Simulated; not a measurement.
# ZnGeS4Li2, PBE: a self-consistent calculation at fixed positions

Program: an electronic-structure code (development build), plane waves with its own PAW datasets. The cell is a known structure type with other elements put in, then strained and with its atoms displaced. It was generated, and needn't be a real material.

## Input

Lengths are in Å, energies in eV and positions fractional. Keys for the starting density, mixing and convergence are left out.

```yaml
crystal:
  lattice:
    - [-2.981202, 2.971064, 3.672894]
    - [2.972085, -3.01533, 3.702435]
    - [3.149779, 3.183906, -3.710098]
  atoms:
    - { symbol: Zn, position: [0.02059, 0.978698, 0.982748] }
    - { symbol: Ge, position: [0.518424, 0.51742, 0.993003] }
    - { symbol: S, position: [0.462659, 0.4575, 0.624339] }
    - { symbol: S, position: [0.492418, 0.143239, 0.008019] }
    - { symbol: S, position: [0.85078, 0.823041, 0.41085] }
    - { symbol: S, position: [0.155861, 0.532546, 0.03005] }
    - { symbol: Li, position: [0.743986, 0.238209, 0.479871] }
    - { symbol: Li, position: [0.222319, 0.764988, 0.471799] }
kpoints:
  mp_grid: { grid: [4, 4, 4], shift: [0.5, 0.0, 0.0] }
magnetization:
  spin_polarized: false
scf:
  occupations: { method: fermi_dirac }
  lower_state_search: "off"
hamiltonian:
  pseudopotentials: { kind: paw }
  xc: pbe
basis:
  ecutwfc: 420
```

## Result

- Free energy: -11634.2874 eV per cell, -1454.2859 eV per atom (its zero depends on the PAW datasets)
- Energy extrapolated to zero smearing: -11634.2824 eV per cell
- Valence electrons: 56
- k-points at the start of the run: 32
- Spin: not polarised

Electrons near each atom are the smooth valence density's integral over a sphere (radii in Å: Zn 1.40, Ge 1.40, S 1.32, Li 1.40). The spheres may overlap, only waves up to 11 Å⁻¹ are summed, and the values aren't ionic charges.

| Atom | Electrons |
|---|---|
| Zn 1 | 10.73 |
| Ge 2 | 14.34 |
| S 3 | 5.73 |
| S 4 | 5.50 |
| S 5 | 5.64 |
| S 6 | 5.48 |
| Li 7 | 3.03 |
| Li 8 | 3.45 |

Long-wave Fourier components of the smooth valence density, as the integral over the cell of the density times exp(-iG·r), in electrons:

| h k l | d, Å | Re | Im |
|---|---|---|---|
| 0 1 -1 | 4.750 | -5.04 | 0.39 |
| 1 0 -1 | 4.712 | -4.98 | -1.93 |
| 0 1 0 | 4.703 | -5.07 | 2.88 |
| 1 0 0 | 4.695 | -4.86 | -1.26 |
| 0 0 1 | 4.460 | 18.4 | 0.62 |
| 1 -1 0 | 4.221 | 18.9 | -4.43 |
| 1 1 -1 | 3.688 | 9.46 | -4.92 |
| 1 -1 1 | 3.074 | 13.8 | 1.14 |
| 1 -1 -1 | 3.058 | 13.4 | -4.53 |
| 1 1 -2 | 2.856 | 17.2 | 2.24 |
| 1 1 0 | 2.828 | 19.4 | 5.70 |
| 0 2 -1 | 2.787 | 21.9 | -9.15 |
| 2 0 -1 | 2.768 | 20.4 | -11.5 |
| 0 1 -2 | 2.635 | 1.63 | -2.97 |

This state isn't known to be the ground state.
